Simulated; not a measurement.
# TeRh3O6, PBE with spin-orbit coupling: a self-consistent calculation at fixed positions

Program: an electronic-structure code (development build), plane waves with its own PAW datasets. The cell is a known structure type with other elements put in, then strained and with its atoms displaced. It was generated, and needn't be a real material.

## Input

Lengths are in Å, energies in eV and positions fractional. Keys for the starting density, mixing and convergence are left out.

```yaml
crystal:
  lattice:
    - [2.637611, 4.567114, -0.001043]
    - [-2.635797, 4.566067, 0.001257]
    - [-2.638467, 1.521781, 4.739771]
  atoms:
    - { symbol: Te, position: [0.676942, 0.640926, 0.089658] }
    - { symbol: Rh, position: [0.570581, 0.975967, 0.537986] }
    - { symbol: Rh, position: [0.277458, 0.534952, 0.645712] }
    - { symbol: Rh, position: [0.010686, 0.951553, 0.071252] }
    - { symbol: O, position: [0.897063, 0.471604, 0.818011] }
    - { symbol: O, position: [0.593993, 0.047178, 0.868581] }
    - { symbol: O, position: [0.315952, 0.730354, 0.871583] }
    - { symbol: O, position: [0.429207, 0.760105, 0.315873] }
    - { symbol: O, position: [0.828644, 0.12722, 0.310871] }
    - { symbol: O, position: [0.082349, 0.487328, 0.3471] }
kpoints:
  mp_grid: { grid: [4, 5, 4], shift: [0.5, 0.0, 0.0] }
magnetization:
  noncollinear: true
  spin_orbit: true
scf:
  occupations: { method: cold, width: 0.0159 }
hamiltonian:
  pseudopotentials: { kind: paw_fr }
  xc: pbe
basis:
  ecutwfc: 420
```

## Result

- Free energy: -29587.0374 eV per cell, -2958.7037 eV per atom (its zero depends on the PAW datasets)
- Energy extrapolated to zero smearing: -29587.0373 eV per cell
- Valence electrons: 103
- k-points at the start of the run: 40
- Spin: spinor wavefunctions, with every site's spin moment under 0.01 μB

Electrons near each atom are the smooth valence density's integral over a sphere (radii in Å: Te 1.40, Rh 1.40, O 0.95). The spheres may overlap, only waves up to 11 Å⁻¹ are summed, and the values aren't ionic charges.

| Atom | Electrons |
|---|---|
| Te 1 | 15.46 |
| Rh 2 | 16.35 |
| Rh 3 | 16.44 |
| Rh 4 | 16.61 |
| O 5 | 5.63 |
| O 6 | 6.01 |
| O 7 | 5.70 |
| O 8 | 5.75 |
| O 9 | 5.71 |
| O 10 | 5.65 |

Long-wave Fourier components of the smooth valence density, as its integral over the cell times exp(-iG·r), in electrons:

| h k l | d, Å | Re | Im |
|---|---|---|---|
| 0 0 1 | 4.739 | 3.23 | 0.15 |
| 0 1 1 | 4.348 | 5.43 | -0.32 |
| 1 0 0 | 4.348 | -6.16 | 3.26 |
| 1 1 0 | 4.348 | 0.78 | 6.06 |
| 1 0 -1 | 3.844 | 3.36 | 20.1 |
| 1 1 1 | 3.842 | 1.98 | -22.4 |
| 0 1 0 | 3.840 | 3.16 | 20.4 |
| 0 1 2 | 2.806 | 24.6 | 6.47 |
| 1 1 -1 | 2.805 | 23.6 | -7.53 |
| 1 0 1 | 2.804 | 21.6 | 0.35 |
| 2 1 0 | 2.637 | 25.5 | -10.7 |
| 1 -1 -1 | 2.637 | 22.6 | -5.07 |
| 1 2 1 | 2.636 | 20.4 | -5.42 |
| 1 0 -2 | 2.414 | -3.74 | 5.16 |

A later search on this cell and these settings reached a state 3.8 meV per atom lower, so the state above isn't the ground state.
